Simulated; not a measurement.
# Ce2Pd10, PBE: a self-consistent calculation at fixed positions

Program: an electronic-structure code (development build), plane waves with its own PAW datasets. The cell is a known structure type with other elements put in, at an estimated volume. It was generated, and needn't be a real material.

## Input

Lengths are in Å, energies in eV and positions fractional. Keys for the starting density, mixing and convergence are left out.

```yaml
crystal:
  lattice:
    - [0.0, 9.08752626, 0.0]
    - [-2.62334459, 4.54376313, 4.30193265]
    - [2.62334459, 4.54376313, 4.30193265]
  atoms:
    - { symbol: Ce, position: [0.0, 0.0, 0.0] }
    - { symbol: Ce, position: [0.5, 0.5, 0.5] }
    - { symbol: Pd, position: [0.25, 0.25, 0.25] }
    - { symbol: Pd, position: [0.75, 0.75, 0.75] }
    - { symbol: Pd, position: [0.0, 0.0, 0.5] }
    - { symbol: Pd, position: [0.5, 0.5, 0.0] }
    - { symbol: Pd, position: [0.0, 0.5, 0.0] }
    - { symbol: Pd, position: [0.5, 0.0, 0.5] }
    - { symbol: Pd, position: [0.33335, 5.0e-05, 0.99995] }
    - { symbol: Pd, position: [0.83335, 0.50005, 0.49995] }
    - { symbol: Pd, position: [0.16665, 0.50005, 0.49995] }
    - { symbol: Pd, position: [0.66665, 5.0e-05, 0.99995] }
kpoints:
  mp_grid: { grid: [3, 4, 4], shift: [0.5, 0.0, 0.0] }
magnetization:
  spin_polarized: true
scf:
  occupations: { method: fermi_dirac }
hamiltonian:
  pseudopotentials: { kind: paw }
  xc: pbe
basis:
  ecutwfc: 420
```

## Result

- Free energy: -82885.4304 eV per cell, -6907.1192 eV per atom (its zero depends on the PAW datasets)
- Energy extrapolated to zero smearing: -82885.1416 eV per cell
- Valence electrons: 204
- k-points at the start of the run: 17
- Spin: collinear

Electrons near each atom are the smooth valence density's integral over a sphere (radii in Å: Ce 1.40, Pd 1.40). The spheres may overlap, only waves up to 11 Å⁻¹ are summed, and the values aren't ionic charges. The spin moments are the program's own, from other spheres that don't overlap.

| Atom | Electrons | Spin moment, μB |
|---|---|---|
| Ce 1 | 9.29 | 0.54 |
| Ce 2 | 9.29 | 0.54 |
| Pd 3 | 17.55 | -0.02 |
| Pd 4 | 17.55 | -0.02 |
| Pd 5 | 17.55 | -0.02 |
| Pd 6 | 17.55 | -0.02 |
| Pd 7 | 17.55 | -0.02 |
| Pd 8 | 17.55 | -0.02 |
| Pd 9 | 17.53 | -0.03 |
| Pd 10 | 17.53 | -0.03 |
| Pd 11 | 17.53 | -0.03 |
| Pd 12 | 17.53 | -0.03 |

Long-wave Fourier components of the smooth valence density, as the integral over the cell of the density times exp(-iG·r), in electrons:

| h k l | d, Å | Re | Im |
|---|---|---|---|
| 1 0 1 | 4.544 | -43.9 | -0.01 |
| 1 1 0 | 4.544 | -43.9 | 0.01 |
| 2 1 1 | 4.544 | -43.9 | 0.00 |
| 0 1 1 | 4.302 | -14.3 | 0.00 |
| 1 1 2 | 3.124 | 9.71 | -0.01 |
| 1 2 1 | 3.124 | 9.71 | 0.01 |
| 1 -1 0 | 3.124 | 9.71 | -0.01 |
| 1 0 -1 | 3.124 | 9.71 | 0.01 |
| 2 0 0 | 3.124 | 9.73 | 0.00 |
| 2 2 2 | 3.124 | 9.73 | 0.00 |
| 0 1 -1 | 2.623 | 27.3 | -0.03 |
| 3 1 2 | 2.623 | 27.3 | 0.01 |
| 3 2 1 | 2.623 | 27.3 | -0.01 |
| 2 0 2 | 2.272 | 39.8 | -0.01 |

This state isn't known to be the ground state. An open f shell has many self-consistent states, and a run often ends in a higher one.
